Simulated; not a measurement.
# Bi2Cd3I4Se4, a composed functional: a self-consistent calculation at fixed positions

Program: an electronic-structure code (development build), plane waves with its own PAW datasets. The cell is a stack of two films. It was generated, and needn't be a real material.

## Input

Lengths are in Å, energies in eV and positions fractional. Keys for the starting density, mixing and convergence are left out.

```yaml
crystal:
  lattice:
    - [6.894483, -0.035518, -0.125158]
    - [-0.584635, -4.1501, -0.052962]
    - [-0.254776, 0.220932, 14.417683]
  atoms:
    - { symbol: Bi, position: [0.427662, 0.21629, 0.105613] }
    - { symbol: Bi, position: [0.315595, 0.627505, 0.367532] }
    - { symbol: Cd, position: [0.855601, 0.92496, 0.234879] }
    - { symbol: Cd, position: [0.866988, 0.901953, 0.58801] }
    - { symbol: I, position: [0.608115, 0.273944, 0.531381] }
    - { symbol: I, position: [0.153769, 0.561256, 0.65207] }
    - { symbol: Se, position: [0.696392, 0.844129, 0.07291] }
    - { symbol: Se, position: [0.026315, 0.975398, 0.405614] }
    - { symbol: Se, position: [0.577129, 0.261366, 0.276927] }
    - { symbol: Se, position: [0.160368, 0.559232, 0.197863] }
    - { symbol: Cd, position: [0.524539, 0.684327, 0.846494] }
    - { symbol: I, position: [0.800881, 0.204144, 0.934788] }
    - { symbol: I, position: [0.286407, 0.19071, 0.752866] }
kpoints:
  mp_grid: { grid: [3, 4, 2], shift: [0.0, 0.0, 0.5] }
magnetization:
  spin_polarized: false
scf:
  occupations: { method: fermi_dirac }
  lower_state_search: "off"
hamiltonian:
  pseudopotentials: { kind: paw }
  xc: { exchange: r2scan, correlation: pbesol }
basis:
  ecutwfc: 500
```

## Result

- Free energy: -101768.8053 eV per cell, -7828.3696 eV per atom (its zero depends on the PAW datasets)
- Energy extrapolated to zero smearing: -101768.7953 eV per cell
- Valence electrons: 222
- k-points at the start of the run: 12
- Spin: not polarised

Electrons near each atom are the smooth valence density's integral over a sphere (radii in Å: Bi 1.40, Cd 1.40, I 1.40, Se 1.40). The spheres may overlap, only waves up to 11 Å⁻¹ are summed, and the values aren't ionic charges.

| Atom | Electrons |
|---|---|
| Bi 1 | 12.76 |
| Bi 2 | 12.68 |
| Cd 3 | 18.72 |
| Cd 4 | 18.69 |
| I 5 | 15.18 |
| I 6 | 15.40 |
| Se 7 | 15.23 |
| Se 8 | 15.07 |
| Se 9 | 15.14 |
| Se 10 | 15.11 |
| Cd 11 | 18.59 |
| I 12 | 15.15 |
| I 13 | 15.37 |

Long-wave Fourier components of the smooth valence density, as its integral over the cell times exp(-iG·r), in electrons:

| h k l | d, Å | Re | Im |
|---|---|---|---|
| 0 0 1 | 14.406 | -8.84 | -18.9 |
| 0 0 2 | 7.203 | -21.3 | -13.0 |
| 1 0 0 | 6.828 | -8.52 | 15.9 |
| 1 0 -1 | 6.267 | -35.3 | 20.8 |
| 1 0 1 | 6.077 | -15.9 | 8.53 |
| 1 0 -2 | 5.056 | -3.33 | 50.8 |
| 1 0 2 | 4.860 | 3.83 | 20.6 |
| 0 0 3 | 4.802 | -8.99 | 23.3 |
| 0 1 0 | 4.152 | 17.4 | 1.05 |
| 0 1 -1 | 4.022 | -5.17 | 8.65 |
| 1 0 -3 | 4.003 | 68.4 | -23.6 |
| 0 1 1 | 3.957 | -0.41 | -12.0 |
| 1 0 3 | 3.857 | -26.7 | 7.06 |
| 1 -1 0 | 3.781 | 23.7 | 20.3 |

This state isn't known to be the ground state.
